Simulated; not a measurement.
# TbRu3B2, PBE: a self-consistent calculation at fixed positions

Program: an electronic-structure code (development build), plane waves with its own PAW datasets. The cell matches entry 1510821 of the Crystallography Open Database, at 1.012 times its volume per atom.

## Input

Lengths are in Å, energies in eV and positions fractional. Keys for the starting density, mixing and convergence are left out.

```yaml
crystal:
  lattice:
    - [5.51683, 0.0, 0.0]
    - [-2.758415, 4.777716, 0.0]
    - [0.0, 0.0, 3.021958]
  atoms:
    - { symbol: Tb, position: [0.0, 0.0, 0.0] }
    - { symbol: Ru, position: [0.5, 0.0, 0.5] }
    - { symbol: Ru, position: [0.5, 0.5, 0.5] }
    - { symbol: Ru, position: [0.0, 0.5, 0.5] }
    - { symbol: B, position: [0.3333, 0.6667, 0.0] }
    - { symbol: B, position: [0.6666, 0.3333, 0.0] }
kpoints:
  mp_grid: { grid: [4, 4, 6], shift: [0.0, 0.0, 0.5] }
magnetization:
  spin_polarized: false
scf:
  occupations: { method: fermi_dirac }
  lower_state_search: "off"
hamiltonian:
  pseudopotentials: { kind: paw }
  xc: pbe
basis:
  ecutwfc: 420
```

## Result

- Free energy: -27889.2483 eV per cell, -4648.2081 eV per atom (its zero depends on the PAW datasets)
- Energy extrapolated to zero smearing: -27888.8520 eV per cell
- Valence electrons: 73
- k-points at the start of the run: 21
- Spin: not polarised

Electrons near each atom are the smooth valence density's integral over a sphere (radii in Å: Tb 1.40, Ru 1.40, B 1.15). The spheres may overlap, only waves up to 11 Å⁻¹ are summed, and the values aren't ionic charges.

| Atom | Electrons |
|---|---|
| Tb 1 | 16.95 |
| Ru 2 | 15.48 |
| Ru 3 | 15.48 |
| Ru 4 | 15.48 |
| B 5 | 3.14 |
| B 6 | 3.14 |

Long-wave Fourier components of the smooth valence density, as its integral over the cell times exp(-iG·r), in electrons:

| h k l | d, Å | Re | Im |
|---|---|---|---|
| 0 1 0 | 4.778 | 0.05 | 0.00 |
| 1 0 0 | 4.778 | 0.05 | 0.00 |
| 1 -1 0 | 4.778 | 0.05 | 0.00 |
| 0 0 1 | 3.022 | -14.6 | 0.00 |
| 1 1 0 | 2.758 | 4.18 | 0.00 |
| 1 -2 0 | 2.758 | 4.18 | 0.00 |
| 2 -1 0 | 2.758 | 4.18 | 0.00 |
| 0 1 1 | 2.554 | 17.2 | 0.00 |
| 0 1 -1 | 2.554 | 17.2 | 0.00 |
| 1 0 1 | 2.554 | 17.2 | 0.00 |
| 1 0 -1 | 2.554 | 17.2 | 0.00 |
| 1 -1 1 | 2.554 | 17.2 | 0.00 |
| 1 -1 -1 | 2.554 | 17.2 | 0.00 |
| 0 2 0 | 2.389 | 31.0 | 0.00 |

This state isn't known to be the ground state.
